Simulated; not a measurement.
# Si2Ge2Li2, PBE: a self-consistent calculation at fixed positions

Program: an electronic-structure code (development build), plane waves with its own PAW datasets. The cell is a known structure type with other elements put in, at an estimated volume. It was generated, and needn't be a real material.

## Input

Lengths are in Å, energies in eV and positions fractional. Keys for the starting density, mixing and convergence are left out.

```yaml
crystal:
  lattice:
    - [4.109059, 0.0, 0.0]
    - [-2.05453, 3.558554, 0.0]
    - [0.0, 0.0, 6.675868]
  atoms:
    - { symbol: Si, position: [0.3333, 0.6667, 0.059] }
    - { symbol: Si, position: [0.6666, 0.3333, 0.559] }
    - { symbol: Ge, position: [0.3333, 0.6667, 0.444] }
    - { symbol: Ge, position: [0.6666, 0.3333, 0.944] }
    - { symbol: Li, position: [0.0, 0.0, 0.247] }
    - { symbol: Li, position: [0.0, 0.0, 0.747] }
kpoints:
  mp_grid: { grid: [5, 5, 3], shift: [0.0, 0.0, 0.0] }
magnetization:
  spin_polarized: false
scf:
  occupations: { method: methfessel_paxton, width: 0.0216 }
  lower_state_search: "off"
hamiltonian:
  pseudopotentials: { kind: paw }
  xc: pbe
basis:
  ecutwfc: 420
```

## Result

- Free energy: -10270.8079 eV per cell, -1711.8013 eV per atom (its zero depends on the PAW datasets)
- Energy extrapolated to zero smearing: -10270.8077 eV per cell
- Valence electrons: 42
- k-points at the start of the run: 24
- Spin: not polarised

Electrons near each atom are the smooth valence density's integral over a sphere (radii in Å: Si 1.40, Ge 1.40, Li 1.40). The spheres may overlap, only waves up to 11 Å⁻¹ are summed, and the values aren't ionic charges.

| Atom | Electrons |
|---|---|
| Si 1 | 3.38 |
| Si 2 | 3.38 |
| Ge 3 | 13.07 |
| Ge 4 | 13.07 |
| Li 5 | 2.85 |
| Li 6 | 2.85 |

Long-wave Fourier components of the smooth valence density, as its integral over the cell times exp(-iG·r), in electrons:

| h k l | d, Å | Re | Im |
|---|---|---|---|
| 0 1 0 | 3.559 | -8.14 | 0.00 |
| 1 0 0 | 3.559 | -8.14 | 0.00 |
| 1 -1 0 | 3.559 | -8.14 | 0.00 |
| 0 0 2 | 3.338 | 13.8 | 11.2 |
| 0 1 1 | 3.140 | 6.69 | -14.2 |
| 0 1 -1 | 3.140 | -6.69 | -14.2 |
| 1 0 1 | 3.140 | -6.69 | 14.2 |
| 1 0 -1 | 3.140 | 6.68 | 14.2 |
| 1 -1 1 | 3.140 | 6.69 | -14.2 |
| 1 -1 -1 | 3.140 | -6.68 | -14.2 |
| 0 1 2 | 2.434 | -10.0 | -5.30 |
| 0 1 -2 | 2.434 | -10.0 | 5.30 |
| 1 0 2 | 2.434 | -10.0 | -5.31 |
| 1 0 -2 | 2.434 | -10.0 | 5.30 |

This state isn't known to be the ground state.
